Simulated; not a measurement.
# Tl2K2O2, LDA: a self-consistent calculation at fixed positions

Program: an electronic-structure code (development build), plane waves with its own PAW datasets. The cell is strained, with displaced atoms. It was generated, and needn't be a real material.

## Input

Lengths are in Å, energies in eV and positions fractional. Keys for the starting density, mixing and convergence are left out.

```yaml
crystal:
  lattice:
    - [0.020936, 3.765071, 0.002617]
    - [6.659806, -1.845329, -0.084121]
    - [1.928158, 0.005966, -5.863507]
  atoms:
    - { symbol: Tl, position: [0.404984, 0.751122, 0.832648] }
    - { symbol: Tl, position: [0.680643, 0.260614, 0.142063] }
    - { symbol: K, position: [0.075958, 0.284874, 0.628405] }
    - { symbol: K, position: [0.845549, 0.74291, 0.335762] }
    - { symbol: O, position: [0.766369, 0.505627, 0.751721] }
    - { symbol: O, position: [0.2549, 0.52526, 0.233597] }
kpoints:
  mp_grid: { grid: [5, 3, 3], shift: [0.5, 0.0, 0.5] }
magnetization:
  spin_polarized: false
scf:
  occupations: { method: fermi_dirac }
  lower_state_search: "off"
hamiltonian:
  pseudopotentials: { kind: paw }
  xc: lda
basis:
  ecutwfc: 420
```

## Result

- Free energy: -26396.4029 eV per cell, -4399.4005 eV per atom (its zero depends on the PAW datasets)
- Energy extrapolated to zero smearing: -26396.4027 eV per cell
- Valence electrons: 56
- k-points at the start of the run: 23
- Spin: not polarised

Electrons near each atom are the smooth valence density's integral over a sphere (radii in Å: Tl 1.40, K 1.40, O 0.95). The spheres may overlap, only waves up to 11 Å⁻¹ are summed, and the values aren't ionic charges.

| Atom | Electrons |
|---|---|
| Tl 1 | 11.20 |
| Tl 2 | 11.19 |
| K 3 | 7.93 |
| K 4 | 7.91 |
| O 5 | 5.47 |
| O 6 | 5.47 |

Long-wave Fourier components of the smooth valence density, as the integral over the cell of the density times exp(-iG·r), in electrons:

| h k l | d, Å | Re | Im |
|---|---|---|---|
| 0 1 0 | 6.310 | -14.2 | 1.35 |
| 0 0 1 | 5.839 | 3.68 | -0.03 |
| 0 1 1 | 5.210 | -4.82 | -0.40 |
| 0 1 -1 | 3.726 | 4.13 | 0.25 |
| 1 0 0 | 3.619 | -1.50 | 4.98 |
| 1 -1 0 | 3.597 | -6.75 | 4.94 |
| 0 2 1 | 3.251 | -4.47 | -0.21 |
| 1 0 1 | 3.210 | -4.88 | -0.28 |
| 1 -1 -1 | 3.200 | -4.21 | 0.28 |
| 0 2 0 | 3.155 | -15.3 | 1.06 |
| 0 1 2 | 3.054 | -13.1 | -2.92 |
| 1 0 -1 | 2.957 | -13.5 | 2.30 |
| 1 -1 1 | 2.942 | -13.2 | -1.63 |
| 0 0 2 | 2.920 | -16.4 | -2.20 |

This state isn't known to be the ground state.
